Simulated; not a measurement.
# Ti2Ge2Nd2, PBE: a self-consistent calculation at fixed positions

Program: an electronic-structure code (development build), plane waves with its own PAW datasets. The cell matches entry 1526896 of the Crystallography Open Database, at 0.963 times its volume per atom.

## Input

Lengths are in Å, energies in eV and positions fractional. Keys for the starting density, mixing and convergence are left out.

```yaml
crystal:
  lattice:
    - [4.05900892, 0.0, 0.0]
    - [0.0, 4.05900892, 0.0]
    - [0.0, 0.0, 7.73878197]
  atoms:
    - { symbol: Ti, position: [0.75, 0.25, 0.0] }
    - { symbol: Ti, position: [0.25, 0.75, 0.0] }
    - { symbol: Ge, position: [0.25, 0.25, 0.225] }
    - { symbol: Ge, position: [0.75, 0.75, 0.775] }
    - { symbol: Nd, position: [0.25, 0.25, 0.652] }
    - { symbol: Nd, position: [0.75, 0.75, 0.348] }
kpoints:
  mp_grid: { grid: [5, 5, 3], shift: [0.0, 0.0, 0.0] }
magnetization:
  spin_polarized: true
scf:
  occupations: { method: fermi_dirac, width: 0.0243 }
hamiltonian:
  pseudopotentials: { kind: paw }
  xc: pbe
basis:
  ecutwfc: 420
```

## Result

- Free energy: -28254.6983 eV per cell, -4709.1164 eV per atom (its zero depends on the PAW datasets)
- Energy extrapolated to zero smearing: -28254.6919 eV per cell
- Valence electrons: 80
- k-points at the start of the run: 38 (the crystal's symmetry wasn't imposed)
- Spin: collinear
- Total spin moment of the cell: about 6.5 μB

Electrons near each atom are the smooth valence density's integral over a sphere (radii in Å: Ti 1.40, Ge 1.40, Nd 1.40). The spheres may overlap, only waves up to 11 Å⁻¹ are summed, and the values aren't ionic charges. The spin moments are the program's own, from other spheres that don't overlap.

| Atom | Electrons | Spin moment, μB |
|---|---|---|
| Ti 1 | 10.95 | -0.39 |
| Ti 2 | 10.95 | -0.39 |
| Ge 3 | 13.22 | -0.03 |
| Ge 4 | 13.22 | -0.03 |
| Nd 5 | 11.61 | 3.32 |
| Nd 6 | 11.61 | 3.32 |

Long-wave Fourier components of the smooth valence density, as its integral over the cell times exp(-iG·r), in electrons:

| h k l | d, Å | Re | Im |
|---|---|---|---|
| 0 0 1 | 7.739 | 12.0 | 0.00 |
| 0 0 2 | 3.869 | -9.49 | 0.00 |
| 0 1 1 | 3.595 | -8.02 | 0.00 |
| 0 1 -1 | 3.595 | 8.02 | 0.00 |
| 1 0 1 | 3.595 | -8.02 | 0.00 |
| 1 0 -1 | 3.595 | 8.02 | 0.00 |
| 1 1 0 | 2.870 | -17.4 | 0.00 |
| 1 -1 0 | 2.870 | 17.4 | 0.00 |
| 0 1 2 | 2.801 | -16.9 | 0.00 |
| 0 1 -2 | 2.801 | 17.0 | 0.00 |
| 1 0 2 | 2.801 | -17.0 | 0.00 |
| 1 0 -2 | 2.801 | 16.9 | 0.00 |
| 1 1 1 | 2.691 | 17.0 | 0.00 |
| 1 1 -1 | 2.691 | 17.0 | 0.00 |

This state isn't known to be the ground state. An open f shell has many self-consistent states, and a run often ends in a higher one.
